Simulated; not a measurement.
# Ba2F12Cr2, PBE: a self-consistent calculation at fixed positions

Program: an electronic-structure code (development build), plane waves with its own PAW datasets. The cell is a slab in vacuum. It was generated, and needn't be a real material.

## Input

Lengths are in Å, energies in eV and positions fractional. Keys for the starting density, mixing and convergence are left out.

```yaml
crystal:
  lattice:
    - [4.956277, 0.0, 0.0]
    - [-0.58274, 4.900927, 0.0]
    - [0.0, 0.0, 21.655142]
  atoms:
    - { symbol: Ba, position: [0.468984, 0.448225, 0.02135] }
    - { symbol: Ba, position: [0.346593, 0.336888, 0.250853] }
    - { symbol: F, position: [0.17346, 0.221789, 0.114037] }
    - { symbol: F, position: [0.059802, 0.956075, 0.335404] }
    - { symbol: F, position: [0.760185, 0.093312, 0.197076] }
    - { symbol: F, position: [0.631594, 0.895014, 0.417331] }
    - { symbol: F, position: [0.1065, 0.723099, 0.192269] }
    - { symbol: F, position: [0.988036, 0.613764, 0.4262] }
    - { symbol: F, position: [0.65052, 0.588295, 0.153331] }
    - { symbol: F, position: [0.483295, 0.419711, 0.383007] }
    - { symbol: F, position: [0.667991, 0.963557, 0.077603] }
    - { symbol: F, position: [0.522412, 0.893424, 0.303358] }
    - { symbol: F, position: [0.08814, 0.679907, 0.082861] }
    - { symbol: F, position: [0.901211, 0.474386, 0.296059] }
    - { symbol: Cr, position: [0.908172, 0.92645, 0.128039] }
    - { symbol: Cr, position: [0.737558, 0.71114, 0.372091] }
kpoints:
  mp_grid: { grid: [4, 4, 1], shift: [0.0, 0.0, 0.0] }
magnetization:
  spin_polarized: false
scf:
  occupations: { method: fermi_dirac }
  lower_state_search: "off"
hamiltonian:
  pseudopotentials: { kind: paw }
  xc: pbe
basis:
  ecutwfc: 420
```

## Result

- Free energy: -28360.4717 eV per cell, -1772.5295 eV per atom (its zero depends on the PAW datasets)
- Energy extrapolated to zero smearing: -28360.1370 eV per cell
- Valence electrons: 132
- k-points at the start of the run: 10
- Spin: not polarised

Electrons near each atom are the smooth valence density's integral over a sphere (radii in Å: Ba 1.40, F 0.96, Cr 1.40). The spheres may overlap, only waves up to 11 Å⁻¹ are summed, and the values aren't ionic charges.

| Atom | Electrons |
|---|---|
| Ba 1 | 7.26 |
| Ba 2 | 7.30 |
| F 3 | 6.70 |
| F 4 | 6.59 |
| F 5 | 6.65 |
| F 6 | 6.94 |
| F 7 | 6.64 |
| F 8 | 6.63 |
| F 9 | 6.65 |
| F 10 | 6.64 |
| F 11 | 6.82 |
| F 12 | 6.63 |
| F 13 | 6.70 |
| F 14 | 6.65 |
| Cr 15 | 14.98 |
| Cr 16 | 15.84 |

Long-wave Fourier components of the smooth valence density, as its integral over the cell times exp(-iG·r), in electrons:

| h k l | d, Å | Re | Im |
|---|---|---|---|
| 0 0 1 | 21.655 | 10.3 | -91.8 |
| 0 0 2 | 10.828 | -12.5 | -3.80 |
| 0 0 3 | 7.218 | 6.27 | -37.0 |
| 0 0 4 | 5.414 | -36.5 | -4.69 |
| 1 0 0 | 4.922 | 6.90 | 22.1 |
| 0 1 0 | 4.901 | 1.18 | 25.8 |
| 1 0 1 | 4.799 | 21.2 | -15.2 |
| 1 0 -1 | 4.799 | -10.1 | 0.44 |
| 0 1 1 | 4.780 | 23.5 | -11.7 |
| 0 1 -1 | 4.780 | -10.2 | -4.27 |
| 1 0 2 | 4.481 | -12.1 | -14.7 |
| 1 0 -2 | 4.481 | 2.19 | 14.0 |
| 0 1 2 | 4.465 | -12.1 | -9.08 |
| 0 1 -2 | 4.465 | 3.75 | 15.8 |

This state isn't known to be the ground state.
